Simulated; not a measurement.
# SnMg2, PBE: a self-consistent calculation at fixed positions

Program: an electronic-structure code (development build), plane waves with its own PAW datasets. The cell is a known structure type with other elements put in, then strained and with its atoms displaced. It was generated, and needn't be a real material.

## Input

Lengths are in Å, energies in eV and positions fractional. Keys for the starting density, mixing and convergence are left out.

```yaml
crystal:
  lattice:
    - [0.010399, 3.44486, 3.343172]
    - [3.398277, 0.014333, 3.339238]
    - [3.347648, 3.390298, 0.064961]
  atoms:
    - { symbol: Sn, position: [0.00121, 0.008661, 0.99969] }
    - { symbol: Mg, position: [0.249712, 0.240449, 0.247956] }
    - { symbol: Mg, position: [0.75164, 0.735267, 0.75831] }
kpoints:
  mp_grid: { grid: [5, 5, 5], shift: [0.5, 0.0, 0.0] }
magnetization:
  spin_polarized: false
scf:
  occupations: { method: fermi_dirac }
  lower_state_search: "off"
hamiltonian:
  pseudopotentials: { kind: paw }
  xc: pbe
basis:
  ecutwfc: 420
```

## Result

- Free energy: -9872.3429 eV per cell, -3290.7810 eV per atom (its zero depends on the PAW datasets)
- Energy extrapolated to zero smearing: -9872.3369 eV per cell
- Valence electrons: 34
- k-points at the start of the run: 63
- Spin: not polarised

Electrons near each atom are the smooth valence density's integral over a sphere (radii in Å: Sn 1.40, Mg 1.40). The spheres may overlap, only waves up to 11 Å⁻¹ are summed, and the values aren't ionic charges.

| Atom | Electrons |
|---|---|
| Sn 1 | 12.45 |
| Mg 2 | 8.88 |
| Mg 3 | 8.88 |

Long-wave Fourier components of the smooth valence density, as its integral over the cell times exp(-iG·r), in electrons:

| h k l | d, Å | Re | Im |
|---|---|---|---|
| 1 1 1 | 3.917 | 9.66 | -0.63 |
| 1 0 0 | 3.899 | 10.1 | -0.08 |
| 0 1 0 | 3.894 | 9.72 | -0.57 |
| 0 0 1 | 3.816 | 10.3 | 0.01 |
| 1 0 1 | 3.410 | -5.76 | 0.31 |
| 0 1 1 | 3.367 | -5.79 | -1.32 |
| 1 1 0 | 3.308 | -5.80 | -1.62 |
| 1 -1 0 | 2.410 | 19.2 | -0.73 |
| 2 1 1 | 2.399 | 19.1 | 0.18 |
| 1 2 1 | 2.382 | 18.9 | 0.90 |
| 1 1 2 | 2.381 | 19.0 | 0.04 |
| 0 1 -1 | 2.350 | 18.8 | 0.85 |
| 1 0 -1 | 2.338 | 18.8 | 0.13 |
| 2 0 1 | 2.063 | 4.79 | -0.05 |

This state isn't known to be the ground state.
